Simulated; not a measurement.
# CoI2, HSE06: a self-consistent calculation at fixed positions

Program: an electronic-structure code (development build), plane waves with its own PAW datasets. The cell is a known structure type with other elements put in, then strained and with its atoms displaced. It was generated, and needn't be a real material.

## Input

Lengths are in Å, energies in eV and positions fractional. Keys for the starting density, mixing and convergence are left out.

```yaml
crystal:
  lattice:
    - [1.930881, 3.390124, 0.002808]
    - [-1.979693, 3.418306, 0.017459]
    - [-0.024478, 0.01955, 6.584629]
  atoms:
    - { symbol: Co, position: [0.991377, 0.009715, 0.003005] }
    - { symbol: I, position: [0.353756, 0.29573, 0.252091] }
    - { symbol: I, position: [0.647812, 0.6694, 0.763588] }
kpoints:
  mp_grid: { grid: [3, 3, 2], shift: [0, 0, 0] }
magnetization:
  spin_polarized: false
scf:
  occupations: { method: fermi_dirac }
hamiltonian:
  pseudopotentials: { kind: paw }
  xc: hse06
basis:
  ecutwfc: 420
```

## Result

The hybrid ran on the mesh above. Its free energy and density were then corrected to a 5×5×3 mesh, by adding the change that a PBE run showed between the two meshes.

- Free energy: -20158.8433 eV per cell, -6719.6144 eV per atom (its zero depends on the PAW datasets)
- Valence electrons: 51
- k-points at the start of the run: 10
- Spin: not polarised

Electrons near each atom are the smooth valence density's integral over a sphere (radii in Å: Co 1.39, I 1.40). The spheres may overlap, only waves up to 11 Å⁻¹ are summed, and the values aren't ionic charges.

| Atom | Electrons |
|---|---|
| Co 1 | 16.21 |
| I 2 | 15.10 |
| I 3 | 15.10 |

Long-wave Fourier components of the smooth valence density, as the integral over the cell of the density times exp(-iG·r), in electrons:

| h k l | d, Å | Re | Im |
|---|---|---|---|
| 0 0 1 | 6.584 | 16.8 | -0.36 |
| 0 1 0 | 3.412 | 4.70 | -1.75 |
| 1 1 0 | 3.404 | 2.14 | -1.26 |
| 1 0 0 | 3.370 | -0.12 | 0.79 |
| 0 0 2 | 3.292 | -8.48 | 1.64 |
| 0 1 1 | 3.041 | -6.50 | -2.18 |
| 1 1 1 | 3.031 | 29.8 | 0.62 |
| 0 1 -1 | 3.018 | 30.7 | 2.36 |
| 1 1 -1 | 3.017 | -5.11 | -2.61 |
| 1 0 -1 | 3.004 | 28.2 | 1.61 |
| 1 0 1 | 2.996 | -3.96 | 1.35 |
| 0 1 2 | 2.380 | 16.0 | -1.04 |
| 1 1 2 | 2.373 | 19.9 | -0.45 |
| 1 1 -2 | 2.360 | 17.7 | 1.73 |

This state isn't known to be the ground state. Spin polarisation was switched off, and a magnetic state may lie much lower.
